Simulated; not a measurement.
# RbF3V, r2SCAN: a self-consistent calculation at fixed positions

Program: an electronic-structure code (development build), plane waves with its own PAW datasets. The cell is strained, with displaced atoms. It was generated, and needn't be a real material.

## Input

Lengths are in Å, energies in eV and positions fractional. Keys for the starting density, mixing and convergence are left out.

```yaml
crystal:
  lattice:
    - [4.132156, -0.05942, 0.033728]
    - [-0.05942, 4.239543, -0.046277]
    - [0.033728, -0.046277, 4.16553]
  atoms:
    - { symbol: Rb, position: [0.002308, 0.009615, 0.957017] }
    - { symbol: F, position: [0.51681, 0.486262, 0.997753] }
    - { symbol: F, position: [0.01076, 0.519719, 0.52683] }
    - { symbol: F, position: [0.502204, 0.000656, 0.475516] }
    - { symbol: V, position: [0.519575, 0.514345, 0.483356] }
kpoints:
  mp_grid: { grid: [4, 4, 4], shift: [0.0, 0.5, 0.0] }
magnetization:
  spin_polarized: false
scf:
  occupations: { method: cold, width: 0.2475 }
  lower_state_search: "off"
hamiltonian:
  pseudopotentials: { kind: paw }
  xc: r2scan
basis:
  ecutwfc: 500
```

## Result

- Free energy: -8628.4072 eV per cell, -1725.6814 eV per atom (its zero depends on the PAW datasets)
- Energy extrapolated to zero smearing: -8628.3867 eV per cell
- Valence electrons: 43
- k-points at the start of the run: 32
- Spin: not polarised

Electrons near each atom are the smooth valence density's integral over a sphere (radii in Å: Rb 1.40, F 0.96, V 1.40). The spheres may overlap, only waves up to 11 Å⁻¹ are summed, and the values aren't ionic charges.

| Atom | Electrons |
|---|---|
| Rb 1 | 7.49 |
| F 2 | 6.75 |
| F 3 | 6.76 |
| F 4 | 6.74 |
| V 5 | 12.23 |

Long-wave Fourier components of the smooth valence density, as its integral over the cell times exp(-iG·r), in electrons:

| h k l | d, Å | Re | Im |
|---|---|---|---|
| 0 1 0 | 4.237 | -10.3 | 0.76 |
| 0 0 1 | 4.164 | -10.4 | 0.68 |
| 1 0 0 | 4.130 | -10.3 | 1.46 |
| 0 1 -1 | 3.003 | 6.71 | -2.27 |
| 1 -1 0 | 3.000 | 6.91 | -1.39 |
| 1 0 1 | 2.956 | 6.89 | 3.44 |
| 0 1 1 | 2.938 | 6.60 | -1.98 |
| 1 1 0 | 2.917 | 6.66 | -1.01 |
| 1 0 -1 | 2.910 | 6.38 | -3.79 |
| 1 -1 1 | 2.466 | 10.2 | -0.28 |
| 1 -1 -1 | 2.404 | 9.88 | -0.36 |
| 1 1 -1 | 2.393 | 10.2 | 0.16 |
| 1 1 1 | 2.385 | 9.72 | 0.26 |
| 0 2 0 | 2.119 | 20.8 | -1.71 |

This state isn't known to be the ground state.
